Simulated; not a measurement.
# ScMo, a composed functional: a self-consistent calculation at fixed positions

Program: an electronic-structure code (development build), plane waves with its own PAW datasets. The cell is a known structure type with other elements put in, at an estimated volume. It was generated, and needn't be a real material.

## Input

Lengths are in Å, energies in eV and positions fractional. Keys for the starting density, mixing and convergence are left out.

```yaml
crystal:
  lattice:
    - [1.6631693, 2.88069344, 0.0]
    - [-1.6631693, 2.88069344, 0.0]
    - [0.0, 0.0, 3.24088746]
  atoms:
    - { symbol: Sc, position: [0.0, 0.0, 0.0] }
    - { symbol: Mo, position: [0.6667, 0.6666, 0.5] }
kpoints:
  mp_grid: { grid: [6, 6, 6], shift: [0.0, 0.0, 0.0] }
magnetization:
  spin_polarized: false
scf:
  occupations: { method: cold, width: 0.1956 }
  lower_state_search: "off"
hamiltonian:
  pseudopotentials: { kind: paw }
  xc: { exchange: rpbe, correlation: lyp }
basis:
  ecutwfc: 420
```

## Result

- Free energy: -7098.9681 eV per cell, -3549.4841 eV per atom (its zero depends on the PAW datasets)
- Energy extrapolated to zero smearing: -7098.9626 eV per cell
- Valence electrons: 25
- k-points at the start of the run: 52
- Spin: not polarised

Electrons near each atom are the smooth valence density's integral over a sphere (radii in Å: Sc 1.40, Mo 1.40). The spheres may overlap, only waves up to 11 Å⁻¹ are summed, and the values aren't ionic charges.

| Atom | Electrons |
|---|---|
| Sc 1 | 10.53 |
| Mo 2 | 13.09 |

Long-wave Fourier components of the smooth valence density, as its integral over the cell times exp(-iG·r), in electrons:

| h k l | d, Å | Re | Im |
|---|---|---|---|
| 0 0 1 | 3.241 | -1.53 | 0.00 |
| 0 1 0 | 2.881 | 2.47 | 6.48 |
| 1 1 0 | 2.881 | 2.48 | -6.49 |
| 1 0 0 | 2.881 | 2.48 | 6.49 |
| 0 1 1 | 2.153 | 7.02 | -4.29 |
| 0 1 -1 | 2.153 | 7.02 | -4.29 |
| 1 0 1 | 2.153 | 7.02 | -4.29 |
| 1 0 -1 | 2.153 | 7.02 | -4.29 |
| 1 1 1 | 2.153 | 7.02 | 4.29 |
| 1 1 -1 | 2.153 | 7.02 | 4.29 |
| 1 2 0 | 1.663 | 6.05 | 0.00 |
| 1 -1 0 | 1.663 | 6.05 | 0.00 |
| 2 1 0 | 1.663 | 6.05 | 0.00 |
| 0 0 2 | 1.620 | 5.46 | 0.00 |

This state isn't known to be the ground state.
